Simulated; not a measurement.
# O6KClAs4, PBE: a self-consistent calculation at fixed positions

Program: an electronic-structure code (development build), plane waves with its own PAW datasets. The cell matches entry 1538999 of the Crystallography Open Database, at 1.046 times its volume per atom.

## Input

Lengths are in Å, energies in eV and positions fractional. Keys for the starting density, mixing and convergence are left out.

```yaml
crystal:
  lattice:
    - [5.332212, 0.0, 0.0]
    - [-2.666106, 4.617836, 0.0]
    - [0.0, 0.0, 9.015622]
  atoms:
    - { symbol: O, position: [0.5, 0.0, 0.3136] }
    - { symbol: O, position: [0.5, 0.5, 0.3136] }
    - { symbol: O, position: [0.0, 0.5, 0.3136] }
    - { symbol: O, position: [0.0, 0.5, 0.6864] }
    - { symbol: O, position: [0.5, 0.5, 0.6864] }
    - { symbol: O, position: [0.5, 0.0, 0.6864] }
    - { symbol: K, position: [0.0, 0.0, 0.5] }
    - { symbol: Cl, position: [0.0, 0.0, 0.0] }
    - { symbol: As, position: [0.3333, 0.6667, 0.20533] }
    - { symbol: As, position: [0.6666, 0.3333, 0.20533] }
    - { symbol: As, position: [0.3333, 0.6667, 0.79467] }
    - { symbol: As, position: [0.6667, 0.3334, 0.79467] }
kpoints:
  mp_grid: { grid: [4, 4, 2], shift: [0.0, 0.0, 0.0] }
magnetization:
  spin_polarized: false
scf:
  occupations: { method: fermi_dirac }
  lower_state_search: "off"
hamiltonian:
  pseudopotentials: { kind: paw }
  xc: pbe
basis:
  ecutwfc: 420
```

## Result

- Free energy: -25447.5893 eV per cell, -2120.6324 eV per atom (its zero depends on the PAW datasets)
- Energy extrapolated to zero smearing: -25447.5893 eV per cell
- Valence electrons: 112
- k-points at the start of the run: 14
- Spin: not polarised

Electrons near each atom are the smooth valence density's integral over a sphere (radii in Å: O 0.95, K 1.40, Cl 1.28, As 1.40). The spheres may overlap, only waves up to 11 Å⁻¹ are summed, and the values aren't ionic charges.

| Atom | Electrons |
|---|---|
| O 1 | 5.75 |
| O 2 | 5.75 |
| O 3 | 5.75 |
| O 4 | 5.75 |
| O 5 | 5.75 |
| O 6 | 5.75 |
| K 7 | 7.76 |
| Cl 8 | 6.14 |
| As 9 | 14.91 |
| As 10 | 14.91 |
| As 11 | 14.91 |
| As 12 | 14.91 |

Long-wave Fourier components of the smooth valence density, as its integral over the cell times exp(-iG·r), in electrons:

| h k l | d, Å | Re | Im |
|---|---|---|---|
| 0 0 1 | 9.016 | 0.36 | 0.00 |
| 0 1 0 | 4.618 | -22.9 | 0.00 |
| 1 0 0 | 4.618 | -22.9 | 0.00 |
| 1 -1 0 | 4.618 | -22.9 | -0.01 |
| 0 0 2 | 4.508 | -50.6 | 0.00 |
| 0 1 1 | 4.110 | -3.89 | 0.00 |
| 0 1 -1 | 4.110 | -3.88 | 0.01 |
| 1 0 1 | 4.110 | -3.89 | 0.00 |
| 1 0 -1 | 4.110 | -3.88 | -0.01 |
| 1 -1 1 | 4.110 | -3.89 | 0.00 |
| 1 -1 -1 | 4.110 | -3.89 | 0.00 |
| 0 1 2 | 3.226 | 33.0 | -0.01 |
| 0 1 -2 | 3.226 | 33.0 | 0.00 |
| 1 0 2 | 3.226 | 33.0 | 0.01 |

This state isn't known to be the ground state.
